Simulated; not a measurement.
# Li2Be2B2O6, PBE: a self-consistent calculation at fixed positions

Program: an electronic-structure code (development build), plane waves with its own PAW datasets. The cell matches entry 4337785 of the Crystallography Open Database, at 0.990 times its volume per atom.

## Input

Lengths are in Å, energies in eV and positions fractional. Keys for the starting density, mixing and convergence are left out.

```yaml
crystal:
  lattice:
    - [4.610868, 0.0, 0.0]
    - [2.262963, 4.085851, 0.0]
    - [1.814415, 1.48686, 5.386044]
  atoms:
    - { symbol: Li, position: [0.7419, 0.1288, 0.1632] }
    - { symbol: Li, position: [0.2581, 0.8712, 0.8368] }
    - { symbol: Be, position: [0.3572, 0.7275, 0.3424] }
    - { symbol: Be, position: [0.6428, 0.2725, 0.6576] }
    - { symbol: B, position: [0.0705, 0.403, 0.2692] }
    - { symbol: B, position: [0.9295, 0.597, 0.7308] }
    - { symbol: O, position: [0.1246, 0.688, 0.20826] }
    - { symbol: O, position: [0.8754, 0.312, 0.79174] }
    - { symbol: O, position: [0.3294, 0.0983, 0.2598] }
    - { symbol: O, position: [0.6706, 0.9017, 0.7402] }
    - { symbol: O, position: [0.2565, 0.5768, 0.66029] }
    - { symbol: O, position: [0.7435, 0.4232, 0.33971] }
kpoints:
  mp_grid: { grid: [5, 5, 4], shift: [0.5, 0.5, 0.5] }
magnetization:
  spin_polarized: false
scf:
  occupations: { method: fermi_dirac }
  lower_state_search: "off"
hamiltonian:
  pseudopotentials: { kind: paw }
  xc: pbe
basis:
  ecutwfc: 420
```

## Result

- Free energy: -4326.5312 eV per cell, -360.5443 eV per atom (its zero depends on the PAW datasets)
- Energy extrapolated to zero smearing: -4326.5312 eV per cell
- Valence electrons: 52
- k-points at the start of the run: 50
- Spin: not polarised

Electrons near each atom are the smooth valence density's integral over a sphere (radii in Å: Li 1.40, Be 1.31, B 1.15, O 0.95). The spheres may overlap, only waves up to 11 Å⁻¹ are summed, and the values aren't ionic charges.

| Atom | Electrons |
|---|---|
| Li 1 | 3.69 |
| Li 2 | 3.69 |
| Be 3 | 4.45 |
| Be 4 | 4.45 |
| B 5 | 5.39 |
| B 6 | 5.39 |
| O 7 | 5.97 |
| O 8 | 5.97 |
| O 9 | 5.98 |
| O 10 | 5.98 |
| O 11 | 5.97 |
| O 12 | 5.97 |

Long-wave Fourier components of the smooth valence density, as its integral over the cell times exp(-iG·r), in electrons:

| h k l | d, Å | Re | Im |
|---|---|---|---|
| 0 0 1 | 5.386 | -3.12 | 0.00 |
| 1 0 0 | 3.982 | 3.59 | 0.00 |
| 0 1 0 | 3.938 | -4.49 | 0.00 |
| 1 1 1 | 3.816 | -1.39 | 0.00 |
| 0 1 1 | 3.680 | 1.36 | 0.00 |
| 1 1 0 | 3.673 | 1.03 | 0.00 |
| 1 0 1 | 3.477 | -3.36 | 0.00 |
| 1 0 -1 | 2.983 | 7.02 | 0.00 |
| 0 1 -1 | 2.840 | 7.87 | 0.00 |
| 1 1 2 | 2.750 | 17.5 | 0.00 |
| 0 0 2 | 2.693 | -23.3 | 0.00 |
| 1 1 -1 | 2.595 | 0.88 | 0.00 |
| 0 1 2 | 2.563 | 4.70 | 0.00 |
| 1 0 2 | 2.416 | -7.48 | 0.00 |

This state isn't known to be the ground state.
